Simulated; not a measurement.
# K4Se2Br11Cl, a composed functional: a self-consistent calculation at fixed positions

Program: an electronic-structure code (development build), plane waves with its own PAW datasets. The cell is a crystal's, with a point defect. It was generated, and needn't be a real material.

## Input

Lengths are in Å, energies in eV and positions fractional. Keys for the starting density, mixing and convergence are left out.

```yaml
crystal:
  lattice:
    - [-4.782406, 0.232107, 5.097547]
    - [4.947643, 0.131826, 5.262783]
    - [-0.100281, 10.084036, 0.363933]
  atoms:
    - { symbol: K, position: [0.004359, 0.516986, 0.23042] }
    - { symbol: K, position: [0.502303, 0.994903, 0.739933] }
    - { symbol: K, position: [0.002931, 0.485547, 0.757072] }
    - { symbol: K, position: [0.524136, 0.009354, 0.255276] }
    - { symbol: Se, position: [0.00976, 0.006101, 0.986594] }
    - { symbol: Se, position: [0.520866, 0.479412, 0.489593] }
    - { symbol: Br, position: [0.259302, 0.741438, 0.48775] }
    - { symbol: Br, position: [0.773961, 0.252712, 0.009014] }
    - { symbol: Br, position: [0.016594, 0.980831, 0.235988] }
    - { symbol: Cl, position: [0.495165, 0.517589, 0.751233] }
    - { symbol: Br, position: [0.243308, 0.77133, 0.008331] }
    - { symbol: Br, position: [0.734732, 0.247373, 0.521066] }
    - { symbol: Br, position: [0.996681, 0.012775, 0.76116] }
    - { symbol: Br, position: [0.474927, 0.485195, 0.279065] }
    - { symbol: Br, position: [0.259365, 0.260649, 0.979274] }
    - { symbol: Br, position: [0.760615, 0.767169, 0.498914] }
    - { symbol: Br, position: [0.258903, 0.257198, 0.51495] }
    - { symbol: Br, position: [0.758122, 0.737448, 0.001752] }
kpoints:
  mp_grid: { grid: [3, 3, 2], shift: [0.5, 0.5, 0.5] }
magnetization:
  spin_polarized: false
scf:
  occupations: { method: fermi_dirac, width: 0.0156 }
  lower_state_search: "off"
hamiltonian:
  pseudopotentials: { kind: paw }
  xc: { exchange: b88, correlation: lyp }
basis:
  ecutwfc: 420
```

## Result

- Free energy: -48972.4731 eV per cell, -2720.6929 eV per atom (its zero depends on the PAW datasets)
- Energy extrapolated to zero smearing: -48972.4731 eV per cell
- Valence electrons: 152
- k-points at the start of the run: 9
- Spin: not polarised

Electrons near each atom are the smooth valence density's integral over a sphere (radii in Å: K 1.40, Se 1.40, Br 1.40, Cl 1.28). The spheres may overlap, only waves up to 11 Å⁻¹ are summed, and the values aren't ionic charges.

| Atom | Electrons |
|---|---|
| K 1 | 7.81 |
| K 2 | 7.81 |
| K 3 | 7.80 |
| K 4 | 7.81 |
| Se 5 | 15.24 |
| Se 6 | 15.29 |
| Br 7 | 6.13 |
| Br 8 | 6.19 |
| Br 9 | 6.14 |
| Cl 10 | 6.18 |
| Br 11 | 6.23 |
| Br 12 | 6.26 |
| Br 13 | 6.21 |
| Br 14 | 6.29 |
| Br 15 | 6.06 |
| Br 16 | 6.04 |
| Br 17 | 6.10 |
| Br 18 | 6.06 |

Long-wave Fourier components of the smooth valence density, as its integral over the cell times exp(-iG·r), in electrons:

| h k l | d, Å | Re | Im |
|---|---|---|---|
| 0 0 1 | 10.063 | 0.52 | 1.64 |
| 0 1 0 | 7.206 | -0.07 | -2.03 |
| 1 0 0 | 6.965 | 0.23 | 0.19 |
| 0 1 1 | 5.954 | 30.7 | 2.51 |
| 1 0 1 | 5.907 | 33.5 | -1.33 |
| 0 1 -1 | 5.768 | 24.2 | -0.03 |
| 1 0 -1 | 5.563 | 32.9 | -3.54 |
| 1 1 0 | 5.168 | 20.1 | 2.15 |
| 0 0 2 | 5.032 | 19.1 | 2.91 |
| 1 -1 0 | 4.862 | 19.2 | -2.60 |
| 1 1 1 | 4.737 | 4.15 | -4.74 |
| 1 1 -1 | 4.469 | -5.24 | -3.50 |
| 1 -1 1 | 4.416 | -3.14 | 3.85 |
| 1 -1 -1 | 4.341 | 2.82 | -0.35 |

This state isn't known to be the ground state.
